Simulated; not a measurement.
# Sb4V2, LDA with spin-orbit coupling: a self-consistent calculation at fixed positions

Program: an electronic-structure code (development build), plane waves with its own PAW datasets. The cell is strained, with displaced atoms. It was generated, and needn't be a real material.

## Input

Lengths are in Å, energies in eV and positions fractional. Keys for the starting density, mixing and convergence are left out.

```yaml
crystal:
  lattice:
    - [-3.349957, 3.349156, 2.881018]
    - [3.349246, -3.349498, 2.88059]
    - [3.350572, 3.350113, -2.881416]
  atoms:
    - { symbol: Sb, position: [0.695231, 0.263851, 0.919218] }
    - { symbol: Sb, position: [0.167568, 0.348904, 0.430039] }
    - { symbol: Sb, position: [0.349309, 0.873159, 0.217856] }
    - { symbol: Sb, position: [0.888574, 0.696822, 0.518682] }
    - { symbol: V, position: [0.245409, 0.241175, 0.988976] }
    - { symbol: V, position: [0.7944, 0.783142, 0.033196] }
kpoints:
  mp_grid: { grid: [4, 4, 4], shift: [0.5, 0.5, 0.5] }
magnetization:
  noncollinear: true
  spin_orbit: true
scf:
  occupations: { method: fermi_dirac }
hamiltonian:
  pseudopotentials: { kind: paw_fr }
  xc: lda
basis:
  ecutwfc: 420
```

## Result

- Free energy: -31072.4031 eV per cell, -5178.7338 eV per atom (its zero depends on the PAW datasets)
- Energy extrapolated to zero smearing: -31072.2996 eV per cell
- Valence electrons: 86
- k-points at the start of the run: 32
- Spin: spinor wavefunctions, with every site's spin moment under 0.01 μB

Electrons near each atom are the smooth valence density's integral over a sphere (radii in Å: Sb 1.40, V 1.40). The spheres may overlap, only waves up to 11 Å⁻¹ are summed, and the values aren't ionic charges.

| Atom | Electrons |
|---|---|
| Sb 1 | 13.28 |
| Sb 2 | 13.25 |
| Sb 3 | 13.14 |
| Sb 4 | 13.17 |
| V 5 | 12.26 |
| V 6 | 12.28 |

Long-wave Fourier components of the smooth valence density, as its integral over the cell times exp(-iG·r), in electrons:

| h k l | d, Å | Re | Im |
|---|---|---|---|
| 0 0 1 | 4.738 | 11.4 | -10.9 |
| 1 -1 0 | 4.737 | 8.10 | -8.06 |
| 1 0 -1 | 4.369 | 1.22 | 5.87 |
| 0 1 -1 | 4.369 | 1.98 | -4.65 |
| 1 0 0 | 4.368 | 7.01 | -1.49 |
| 0 1 0 | 4.368 | -0.62 | -1.91 |
| 1 -1 -1 | 3.350 | -4.12 | -6.22 |
| 1 -1 1 | 3.350 | 6.40 | -1.33 |
| 1 1 -1 | 2.881 | 16.2 | -8.22 |
| 1 0 -2 | 2.659 | 11.8 | 9.37 |
| 0 1 -2 | 2.659 | -28.9 | -0.66 |
| 2 -1 -1 | 2.658 | -18.3 | 3.08 |
| 0 1 1 | 2.658 | 17.1 | -12.2 |
| 1 0 1 | 2.658 | -22.1 | 7.79 |

This state isn't known to be the ground state.
